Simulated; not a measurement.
# CsSiF6, r2SCAN: a self-consistent calculation at fixed positions

Program: an electronic-structure code (development build), plane waves with its own PAW datasets. The cell is a known structure type with other elements put in, then strained and with its atoms displaced. It was generated, and needn't be a real material.

## Input

Lengths are in Å, energies in eV and positions fractional. Keys for the starting density, mixing and convergence are left out.

```yaml
crystal:
  lattice:
    - [3.711418, 2.155499, 2.592221]
    - [-3.702184, 2.13711, 2.594206]
    - [-0.011308, -4.290047, 2.591091]
  atoms:
    - { symbol: Cs, position: [0.491763, 0.500117, 0.501674] }
    - { symbol: Si, position: [0.008072, 0.007131, 0.999742] }
    - { symbol: F, position: [0.2046, 0.288384, 0.931278] }
    - { symbol: F, position: [0.912361, 0.193871, 0.28485] }
    - { symbol: F, position: [0.283309, 0.923841, 0.220127] }
    - { symbol: F, position: [0.806311, 0.708021, 0.105319] }
    - { symbol: F, position: [0.075905, 0.79174, 0.716978] }
    - { symbol: F, position: [0.718563, 0.069583, 0.799724] }
kpoints:
  mp_grid: { grid: [4, 4, 4], shift: [0.0, 0.5, 0.0] }
magnetization:
  spin_polarized: false
scf:
  occupations: { method: fermi_dirac }
  lower_state_search: "off"
hamiltonian:
  pseudopotentials: { kind: paw }
  xc: r2scan
basis:
  ecutwfc: 500
```

## Result

- Free energy: -11188.7425 eV per cell, -1398.5928 eV per atom (its zero depends on the PAW datasets)
- Energy extrapolated to zero smearing: -11188.6131 eV per cell
- Valence electrons: 55
- k-points at the start of the run: 32
- Spin: not polarised

Electrons near each atom are the smooth valence density's integral over a sphere (radii in Å: Cs 1.40, Si 1.40, F 0.96). The spheres may overlap, only waves up to 11 Å⁻¹ are summed, and the values aren't ionic charges.

| Atom | Electrons |
|---|---|
| Cs 1 | 6.70 |
| Si 2 | 6.08 |
| F 3 | 6.75 |
| F 4 | 6.70 |
| F 5 | 6.70 |
| F 6 | 6.64 |
| F 7 | 6.71 |
| F 8 | 6.72 |

Long-wave Fourier components of the smooth valence density, as its integral over the cell times exp(-iG·r), in electrons:

| h k l | d, Å | Re | Im |
|---|---|---|---|
| 1 0 0 | 4.959 | 8.96 | -0.12 |
| 0 0 1 | 4.957 | 7.69 | -1.37 |
| 0 1 0 | 4.949 | 8.54 | 0.27 |
| 1 0 -1 | 3.722 | 5.71 | 0.23 |
| 1 -1 0 | 3.707 | 5.83 | -0.01 |
| 0 1 -1 | 3.706 | 4.97 | -0.80 |
| 1 1 0 | 3.329 | 4.46 | 1.08 |
| 0 1 1 | 3.329 | 4.01 | -1.23 |
| 1 0 1 | 3.324 | 5.23 | -0.32 |
| 1 -1 -1 | 2.974 | 5.36 | 0.84 |
| 1 1 -1 | 2.974 | 4.56 | 0.17 |
| 1 -1 1 | 2.963 | 3.42 | -0.12 |
| 1 1 1 | 2.592 | -26.6 | 0.76 |
| 2 0 0 | 2.479 | -9.48 | 1.12 |

This state isn't known to be the ground state.
